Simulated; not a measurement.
# Sn2Na2Ru2, HSE06: a self-consistent calculation at fixed positions

Program: an electronic-structure code (development build), plane waves with its own PAW datasets. The cell is a known structure type with other elements put in, at an estimated volume. It was generated, and needn't be a real material.

## Input

Lengths are in Å, energies in eV and positions fractional. Keys for the starting density, mixing and convergence are left out.

```yaml
crystal:
  lattice:
    - [1.728733, 2.994249, 0.0]
    - [-1.728733, 2.994249, 0.0]
    - [0.0, 0.0, 11.306783]
  atoms:
    - { symbol: Sn, position: [0.0, 0.0, 4.0e-05] }
    - { symbol: Sn, position: [0.0, 0.0, 0.50004] }
    - { symbol: Na, position: [0.3333, 0.3334, 0.2466] }
    - { symbol: Na, position: [0.6666, 0.6667, 0.7466] }
    - { symbol: Ru, position: [0.6667, 0.6666, 0.098] }
    - { symbol: Ru, position: [0.3334, 0.3333, 0.598] }
kpoints:
  mp_grid: { grid: [4, 4, 1], shift: [0, 0, 0] }
magnetization:
  spin_polarized: false
scf:
  occupations: { method: fermi_dirac }
hamiltonian:
  pseudopotentials: { kind: paw }
  xc: hse06
basis:
  ecutwfc: 420
```

## Result

The hybrid ran on the mesh above. Its free energy and density were then corrected to a 6×6×2 mesh, by adding the change that a PBE run showed between the two meshes.

- Free energy: -26783.4597 eV per cell, -4463.9099 eV per atom (its zero depends on the PAW datasets)
- Valence electrons: 78
- k-points at the start of the run: 7
- Spin: not polarised

Electrons near each atom are the smooth valence density's integral over a sphere (radii in Å: Sn 1.40, Na 1.40, Ru 1.40). The spheres may overlap, only waves up to 11 Å⁻¹ are summed, and the values aren't ionic charges.

| Atom | Electrons |
|---|---|
| Sn 1 | 12.99 |
| Sn 2 | 12.99 |
| Na 3 | 8.56 |
| Na 4 | 8.56 |
| Ru 5 | 15.88 |
| Ru 6 | 15.88 |

Long-wave Fourier components of the smooth valence density, as its integral over the cell times exp(-iG·r), in electrons:

| h k l | d, Å | Re | Im |
|---|---|---|---|
| 0 0 2 | 5.653 | 16.7 | -26.9 |
| 0 1 0 | 2.994 | -0.19 | 0.00 |
| 1 0 0 | 2.994 | -0.19 | 0.00 |
| 1 1 0 | 2.994 | -0.18 | 0.00 |
| 0 1 1 | 2.894 | -1.94 | 13.2 |
| 0 1 -1 | 2.894 | 1.93 | 13.2 |
| 1 0 1 | 2.894 | -1.93 | 13.2 |
| 1 0 -1 | 2.894 | 1.94 | 13.2 |
| 1 1 1 | 2.894 | 1.94 | -13.2 |
| 1 1 -1 | 2.894 | -1.94 | -13.2 |
| 0 0 4 | 2.827 | 14.2 | -10.6 |
| 0 1 2 | 2.646 | 17.8 | 8.29 |
| 0 1 -2 | 2.646 | 17.8 | -8.30 |
| 1 0 2 | 2.646 | 17.8 | 8.30 |

This state isn't known to be the ground state.
